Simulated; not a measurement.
# Ge2F2S2, HSE06: a self-consistent calculation at fixed positions

Program: an electronic-structure code (development build), plane waves with its own PAW datasets. The cell is a known structure type with other elements put in, then strained and with its atoms displaced. It was generated, and needn't be a real material.

## Input

Lengths are in Å, energies in eV and positions fractional. Keys for the starting density, mixing and convergence are left out.

```yaml
crystal:
  lattice:
    - [0.005979, 3.592087, -0.005546]
    - [3.603967, 0.005979, 0.008918]
    - [1.785582, 1.811092, -7.882263]
  atoms:
    - { symbol: Ge, position: [0.520501, 0.988461, 0.00355] }
    - { symbol: Ge, position: [0.018125, 0.529507, 0.00268] }
    - { symbol: F, position: [0.138842, 0.138453, 0.717459] }
    - { symbol: F, position: [0.867084, 0.806577, 0.29806] }
    - { symbol: S, position: [0.305843, 0.27969, 0.375889] }
    - { symbol: S, position: [0.611854, 0.686107, 0.632618] }
kpoints:
  mp_grid: { grid: [3, 3, 1], shift: [0, 0, 0] }
magnetization:
  spin_polarized: false
scf:
  occupations: { method: fermi_dirac, width: 0.0282 }
hamiltonian:
  pseudopotentials: { kind: paw }
  xc: hse06
total_charge: -2
basis:
  ecutwfc: 420
```

## Result

The hybrid ran on the mesh above. Its free energy and density were then corrected to a 5×5×3 mesh, by adding the change that a PBE run showed between the two meshes.

- Free energy: -11990.2715 eV per cell, -1998.3786 eV per atom (its zero depends on the PAW datasets)
- Valence electrons: 56
- k-points at the start of the run: 5
- Spin: not polarised

Electrons near each atom are the smooth valence density's integral over a sphere (radii in Å: Ge 1.40, F 0.96, S 1.32). The spheres may overlap, only waves up to 11 Å⁻¹ are summed, and the values aren't ionic charges.

| Atom | Electrons |
|---|---|
| Ge 1 | 13.04 |
| Ge 2 | 13.04 |
| F 3 | 6.70 |
| F 4 | 6.69 |
| S 5 | 4.97 |
| S 6 | 4.99 |

Long-wave Fourier components of the smooth valence density, as its integral over the cell times exp(-iG·r), in electrons:

| h k l | d, Å | Re | Im |
|---|---|---|---|
| 0 0 1 | 7.884 | 15.2 | -0.15 |
| 0 0 2 | 3.942 | 11.0 | 0.20 |
| 0 1 0 | 3.517 | 4.14 | 3.50 |
| 0 1 1 | 3.510 | 5.34 | 3.39 |
| 1 0 1 | 3.505 | 5.43 | -0.51 |
| 1 0 0 | 3.500 | 4.23 | -0.93 |
| 0 1 -1 | 2.979 | -5.72 | 0.82 |
| 1 0 2 | 2.970 | -6.02 | 2.25 |
| 0 1 2 | 2.966 | -4.41 | 1.91 |
| 1 0 -1 | 2.961 | -5.15 | 1.12 |
| 0 0 3 | 2.628 | 27.8 | -2.31 |
| 1 1 1 | 2.548 | -3.43 | 5.62 |
| 1 -1 0 | 2.540 | -3.90 | -0.22 |
| 1 1 0 | 2.426 | -21.1 | 1.74 |

This state isn't known to be the ground state.
